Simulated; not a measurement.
# Nd2Co2SiC, r2SCAN +U: a self-consistent calculation at fixed positions

Program: an electronic-structure code (development build), plane waves with its own PAW datasets. The cell matches entry 4338729 of the Crystallography Open Database, at 1.007 times its volume per atom.

## Input

Lengths are in Å, energies in eV and positions fractional. Keys for the starting density, mixing and convergence are left out.

```yaml
crystal:
  lattice:
    - [-1.99346629, 3.05384202, 4.46149582]
    - [1.99346629, -3.05384202, 4.46149582]
    - [1.99346629, 3.05384202, -4.46149582]
  atoms:
    - { symbol: Nd, position: [0.30941, 0.80941, 0.5], spin: 3.0 }
    - { symbol: Nd, position: [0.69059, 0.19059, 0.5], spin: 3.0 }
    - { symbol: Co, position: [0.7949, 0.5, 0.2949], spin: 3.0 }
    - { symbol: Co, position: [0.2051, 0.5, 0.7051], spin: 3.0 }
    - { symbol: Si, position: [0.0, 0.0, 0.0] }
    - { symbol: C, position: [0.5, 0.5, 0.0] }
kpoints:
  mp_grid: { grid: [4, 5, 5], shift: [0.5, 0.5, 0.5] }
magnetization:
  spin_polarized: true
scf:
  occupations: { method: fermi_dirac }
  lower_state_search: full
hamiltonian:
  pseudopotentials: { kind: paw }
  xc: r2scan
  hubbard:
    projectors: all-electron-ortho-atomic
    sites:
      - { species: Co, l: d, u_eff: 1.48 }
      - { species: Nd, l: f, u_eff: 4.2 }
basis:
  ecutwfc: 500
```

## Result

- Free energy: -25844.0569 eV per cell, -4307.3428 eV per atom (its zero depends on the PAW datasets)
- Energy extrapolated to zero smearing: -25844.0098 eV per cell
- Valence electrons: 70
- k-points at the start of the run: 50 (the crystal's symmetry wasn't imposed)
- Spin: collinear
- Total spin moment of the cell: about 4.5 μB

Electrons near each atom are the smooth valence density's integral over a sphere (radii in Å: Nd 1.40, Co 1.39, Si 1.40, C 1.06). The spheres may overlap, only waves up to 11 Å⁻¹ are summed, and the values aren't ionic charges. The spin moments are the program's own, from other spheres that don't overlap.

| Atom | Electrons | Spin moment, μB |
|---|---|---|
| Nd 1 | 11.48 | 3.04 |
| Nd 2 | 11.48 | 3.04 |
| Co 3 | 17.26 | -1.05 |
| Co 4 | 17.26 | -1.05 |
| Si 5 | 3.50 | -0.01 |
| C 6 | 4.01 | -0.06 |

Long-wave Fourier components of the smooth valence density, as its integral over the cell times exp(-iG·r), in electrons:

| h k l | d, Å | Re | Im |
|---|---|---|---|
| 0 1 -1 | 5.040 | 0.21 | 0.00 |
| 1 0 0 | 5.040 | 0.21 | 0.00 |
| 1 1 -1 | 4.462 | 21.2 | 0.00 |
| 0 1 0 | 3.640 | -22.9 | 0.00 |
| 1 0 -1 | 3.640 | -22.9 | 0.00 |
| 0 0 1 | 3.339 | -18.0 | 0.00 |
| 1 -1 0 | 3.339 | -18.0 | 0.00 |
| 1 -1 1 | 3.054 | -4.67 | 0.00 |
| 1 2 -2 | 2.674 | 15.2 | 0.00 |
| 2 1 -1 | 2.674 | 15.2 | 0.00 |
| 0 2 -1 | 2.673 | 4.35 | 0.00 |
| 1 1 0 | 2.673 | 4.35 | 0.00 |
| 1 1 -2 | 2.673 | 4.34 | 0.00 |
| 2 0 -1 | 2.673 | 4.35 | 0.00 |

This state isn't known to be the ground state. An open f shell has many self-consistent states, and a run often ends in a higher one.
